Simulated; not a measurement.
# SbF5Na, r2SCAN: a self-consistent calculation at fixed positions

Program: an electronic-structure code (development build), plane waves with its own PAW datasets. The cell is a crystal's, with a point defect. It was generated, and needn't be a real material.

## Input

Lengths are in Å, energies in eV and positions fractional. Keys for the starting density, mixing and convergence are left out.

```yaml
crystal:
  lattice:
    - [-0.000469, 3.97736, 3.969574]
    - [3.984155, -0.005511, 3.974616]
    - [3.974818, 3.973064, 0.003827]
  atoms:
    - { symbol: Sb, position: [0.974052, 0.023514, 0.009628] }
    - { symbol: F, position: [0.78549, 0.214012, 0.231473] }
    - { symbol: F, position: [0.2206, 0.790444, 0.189844] }
    - { symbol: F, position: [0.203065, 0.819135, 0.793316] }
    - { symbol: F, position: [0.797305, 0.236274, 0.752622] }
    - { symbol: F, position: [0.749815, 0.796447, 0.182335] }
    - { symbol: Na, position: [0.50079, 0.515708, 0.520391] }
kpoints:
  mp_grid: { grid: [4, 4, 4], shift: [0.0, 0.5, 0.0] }
magnetization:
  spin_polarized: false
scf:
  occupations: { method: fermi_dirac, width: 0.0356 }
  lower_state_search: "off"
hamiltonian:
  pseudopotentials: { kind: paw }
  xc: r2scan
total_charge: -2
basis:
  ecutwfc: 500
```

## Result

- Free energy: -12021.5467 eV per cell, -1717.3638 eV per atom (its zero depends on the PAW datasets)
- Energy extrapolated to zero smearing: -12021.5369 eV per cell
- Valence electrons: 61
- k-points at the start of the run: 32
- Spin: not polarised

Electrons near each atom are the smooth valence density's integral over a sphere (radii in Å: Sb 1.40, F 0.96, Na 1.40). The spheres may overlap, only waves up to 11 Å⁻¹ are summed, and the values aren't ionic charges.

| Atom | Electrons |
|---|---|
| Sb 1 | 16.87 |
| F 2 | 7.03 |
| F 3 | 6.98 |
| F 4 | 7.02 |
| F 5 | 6.96 |
| F 6 | 6.89 |
| Na 7 | 8.52 |

Long-wave Fourier components of the smooth valence density, as its integral over the cell times exp(-iG·r), in electrons:

| h k l | d, Å | Re | Im |
|---|---|---|---|
| 0 1 0 | 4.599 | 11.7 | 4.27 |
| 1 0 0 | 4.591 | 9.89 | 7.87 |
| 1 1 1 | 4.590 | 9.73 | 6.86 |
| 0 0 1 | 4.584 | 11.3 | -4.92 |
| 0 1 1 | 3.980 | 25.4 | 0.02 |
| 1 0 1 | 3.978 | 24.6 | 0.76 |
| 1 1 0 | 3.970 | 35.8 | -1.52 |
| 1 -1 0 | 2.817 | 1.09 | 3.24 |
| 1 2 1 | 2.814 | 10.9 | -1.26 |
| 0 1 -1 | 2.811 | 11.6 | 5.12 |
| 1 1 2 | 2.810 | 0.41 | -0.35 |
| 2 1 1 | 2.810 | 10.5 | -2.47 |
| 1 0 -1 | 2.808 | 10.5 | 1.02 |
| 0 2 1 | 2.402 | -3.71 | 6.02 |

This state isn't known to be the ground state.
